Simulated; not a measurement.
# O2, r2SCAN: a self-consistent calculation at fixed positions

Program: an electronic-structure code (development build), plane waves with its own PAW datasets. The system is an isolated atom, molecule or cluster in a periodic box.

## Input

Lengths are in Å, energies in eV and positions fractional. Keys for the starting density, mixing and convergence are left out.

```yaml
crystal:
  lattice:
    - [10.415838, 0.0, 0.0]
    - [0.0, 11.604785, 0.0]
    - [0.0, 0.0, 9.363823]
  atoms:
    - { symbol: O, position: [0.621493, 0.955899, 0.348377] }
    - { symbol: O, position: [0.695039, 0.870447, 0.346891] }
kpoints:
  mp_grid: { grid: [1, 1, 1], shift: [0.0, 0.0, 0.0] }
magnetization:
  spin_polarized: false
scf:
  occupations: { method: fermi_dirac }
  lower_state_search: "off"
hamiltonian:
  pseudopotentials: { kind: paw }
  xc: r2scan
basis:
  ecutwfc: 500
```

## Result

- Free energy: -1130.4803 eV per cell, -565.2402 eV per atom (its zero depends on the PAW datasets)
- Energy extrapolated to zero smearing: -1130.3417 eV per cell
- Valence electrons: 12
- k-points at the start of the run: 1
- Spin: not polarised

Electrons near each atom are the smooth valence density's integral over a sphere (radii in Å: O 0.95). The spheres may overlap, only waves up to 11 Å⁻¹ are summed, and the values aren't ionic charges.

| Atom | Electrons |
|---|---|
| O 1 | 5.76 |
| O 2 | 5.76 |

Long-wave Fourier components of the smooth valence density, as its integral over the cell times exp(-iG·r), in electrons:

| h k l | d, Å | Re | Im |
|---|---|---|---|
| 0 1 0 | 11.605 | 9.64 | 5.85 |
| 1 0 0 | 10.416 | -6.17 | 9.49 |
| 0 0 1 | 9.364 | -6.64 | -9.44 |
| 1 1 0 | 7.752 | -10.2 | 4.92 |
| 1 -1 0 | 7.752 | -0.31 | 9.93 |
| 0 1 1 | 7.287 | -0.73 | -10.8 |
| 0 1 -1 | 7.287 | -9.95 | 4.35 |
| 1 0 1 | 6.963 | 10.9 | -0.40 |
| 1 0 -1 | 6.963 | -4.05 | -10.1 |
| 1 1 1 | 5.971 | 9.53 | 5.31 |
| 1 1 -1 | 5.971 | 1.79 | -10.8 |
| 1 -1 1 | 5.971 | 8.01 | -5.28 |
| 1 -1 -1 | 5.971 | -7.63 | -5.73 |
| 0 2 0 | 5.802 | 4.29 | 8.26 |

This state isn't known to be the ground state.
